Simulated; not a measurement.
# Ni2Ti2, PBE: a self-consistent calculation at fixed positions

Program: an electronic-structure code (development build), plane waves with its own PAW datasets. The cell is strained, with displaced atoms. It was generated, and needn't be a real material.

## Input

Lengths are in Å, energies in eV and positions fractional. Keys for the starting density, mixing and convergence are left out.

```yaml
crystal:
  lattice:
    - [4.693978, 0.060379, -0.040091]
    - [0.054997, 4.107447, -0.0143]
    - [-0.371768, -0.014193, 2.865966]
  atoms:
    - { symbol: Ni, position: [0.212403, 0.796536, 0.990223] }
    - { symbol: Ni, position: [0.806029, 0.226584, 0.984013] }
    - { symbol: Ti, position: [0.315014, 0.311338, 0.509746] }
    - { symbol: Ti, position: [0.749491, 0.727226, 0.58987] }
kpoints:
  mp_grid: { grid: [4, 5, 6], shift: [0.5, 0.5, 0.5] }
magnetization:
  spin_polarized: false
scf:
  occupations: { method: fermi_dirac }
hamiltonian:
  pseudopotentials: { kind: paw }
  xc: pbe
basis:
  ecutwfc: 420
```

## Result

- Free energy: -16679.6809 eV per cell, -4169.9202 eV per atom (its zero depends on the PAW datasets)
- Energy extrapolated to zero smearing: -16679.5941 eV per cell
- Valence electrons: 60
- k-points at the start of the run: 60
- Spin: not polarised

Electrons near each atom are the smooth valence density's integral over a sphere (radii in Å: Ni 1.38, Ti 1.40). The spheres may overlap, only waves up to 11 Å⁻¹ are summed, and the values aren't ionic charges.

| Atom | Electrons |
|---|---|
| Ni 1 | 17.87 |
| Ni 2 | 17.91 |
| Ti 3 | 11.06 |
| Ti 4 | 11.14 |

Long-wave Fourier components of the smooth valence density, as its integral over the cell times exp(-iG·r), in electrons:

| h k l | d, Å | Re | Im |
|---|---|---|---|
| 1 0 0 | 4.649 | 5.38 | 0.26 |
| 0 1 0 | 4.106 | 2.01 | 0.09 |
| 1 1 0 | 3.117 | 14.8 | 0.69 |
| 1 -1 0 | 3.040 | -9.23 | -1.57 |
| 0 0 1 | 2.863 | 13.7 | 6.39 |
| 1 0 -1 | 2.602 | 13.3 | -0.47 |
| 0 1 -1 | 2.356 | 10.2 | 0.36 |
| 0 1 1 | 2.341 | 5.68 | -0.02 |
| 2 0 0 | 2.324 | -29.0 | 6.36 |
| 1 0 1 | 2.301 | 5.77 | 0.40 |
| 1 1 -1 | 2.218 | 30.1 | -4.81 |
| 1 -1 -1 | 2.178 | -29.4 | -1.13 |
| 0 2 0 | 2.053 | -27.4 | 4.83 |
| 2 1 0 | 2.045 | 12.8 | -4.51 |

This state isn't known to be the ground state.
